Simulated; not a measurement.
# Al4Cu2O8, a composed functional: a self-consistent calculation at fixed positions

Program: an electronic-structure code (development build), plane waves with its own PAW datasets. The cell is a crystal's, with a point defect. It was generated, and needn't be a real material.

## Input

Lengths are in Å, energies in eV and positions fractional. Keys for the starting density, mixing and convergence are left out.

```yaml
crystal:
  lattice:
    - [-0.014641, 4.019215, 4.003223]
    - [4.018713, -0.003635, 3.992217]
    - [4.013837, 4.003333, 0.001241]
  atoms:
    - { symbol: Al, position: [0.15127, 0.133495, 0.066563] }
    - { symbol: Cu, position: [0.869311, 0.912759, 0.842672] }
    - { symbol: Al, position: [0.461594, 0.569628, 0.493276] }
    - { symbol: Al, position: [0.994514, 0.468882, 0.558035] }
    - { symbol: Al, position: [0.504457, 0.536679, 0.002059] }
    - { symbol: Cu, position: [0.463591, 0.034512, 0.506087] }
    - { symbol: O, position: [0.271079, 0.288191, 0.267431] }
    - { symbol: O, position: [0.308242, 0.700968, 0.749176] }
    - { symbol: O, position: [0.308188, 0.261194, 0.659305] }
    - { symbol: O, position: [0.74291, 0.295898, 0.744325] }
    - { symbol: O, position: [0.703024, 0.281101, 0.284405] }
    - { symbol: O, position: [0.740953, 0.753061, 0.713587] }
    - { symbol: O, position: [0.340239, 0.704125, 0.249879] }
    - { symbol: O, position: [0.725533, 0.757796, 0.29834] }
kpoints:
  mp_grid: { grid: [4, 4, 4], shift: [0.5, 0.5, 0.0] }
magnetization:
  spin_polarized: false
scf:
  occupations: { method: fermi_dirac }
  lower_state_search: "off"
hamiltonian:
  pseudopotentials: { kind: paw }
  xc: { exchange: { pbe: 0.25, rpbe: 0.75 }, correlation: lyp }
basis:
  ecutwfc: 420
```

## Result

- Free energy: -19977.9363 eV per cell, -1426.9955 eV per atom (its zero depends on the PAW datasets)
- Energy extrapolated to zero smearing: -19977.8606 eV per cell
- Valence electrons: 98
- k-points at the start of the run: 32
- Spin: not polarised

Electrons near each atom are the smooth valence density's integral over a sphere (radii in Å: Al 1.40, Cu 1.40, O 0.95). The spheres may overlap, only waves up to 11 Å⁻¹ are summed, and the values aren't ionic charges.

| Atom | Electrons |
|---|---|
| Al 1 | 2.25 |
| Cu 2 | 19.22 |
| Al 3 | 5.92 |
| Al 4 | 4.31 |
| Al 5 | 4.46 |
| Cu 6 | 21.24 |
| O 7 | 5.87 |
| O 8 | 5.98 |
| O 9 | 6.18 |
| O 10 | 5.94 |
| O 11 | 5.80 |
| O 12 | 5.89 |
| O 13 | 6.06 |
| O 14 | 5.77 |

Long-wave Fourier components of the smooth valence density, as the integral over the cell of the density times exp(-iG·r), in electrons:

| h k l | d, Å | Re | Im |
|---|---|---|---|
| 1 0 0 | 4.648 | -15.8 | 8.74 |
| 0 1 0 | 4.631 | 20.3 | 4.90 |
| 1 1 1 | 4.625 | 10.3 | 9.87 |
| 0 0 1 | 4.623 | -15.2 | 13.8 |
| 0 1 1 | 4.024 | -14.0 | 20.9 |
| 1 0 1 | 4.013 | 11.7 | 19.5 |
| 1 1 0 | 3.997 | -11.3 | 14.7 |
| 1 -1 0 | 2.848 | 4.39 | 1.24 |
| 1 0 -1 | 2.839 | 29.7 | -1.00 |
| 2 1 1 | 2.836 | -27.6 | -0.14 |
| 1 1 2 | 2.834 | -30.3 | 1.91 |
| 1 2 1 | 2.832 | -2.05 | -3.06 |
| 0 1 -1 | 2.828 | 0.49 | -2.16 |
| 1 -1 -1 | 2.430 | 16.1 | -0.59 |

This state isn't known to be the ground state.
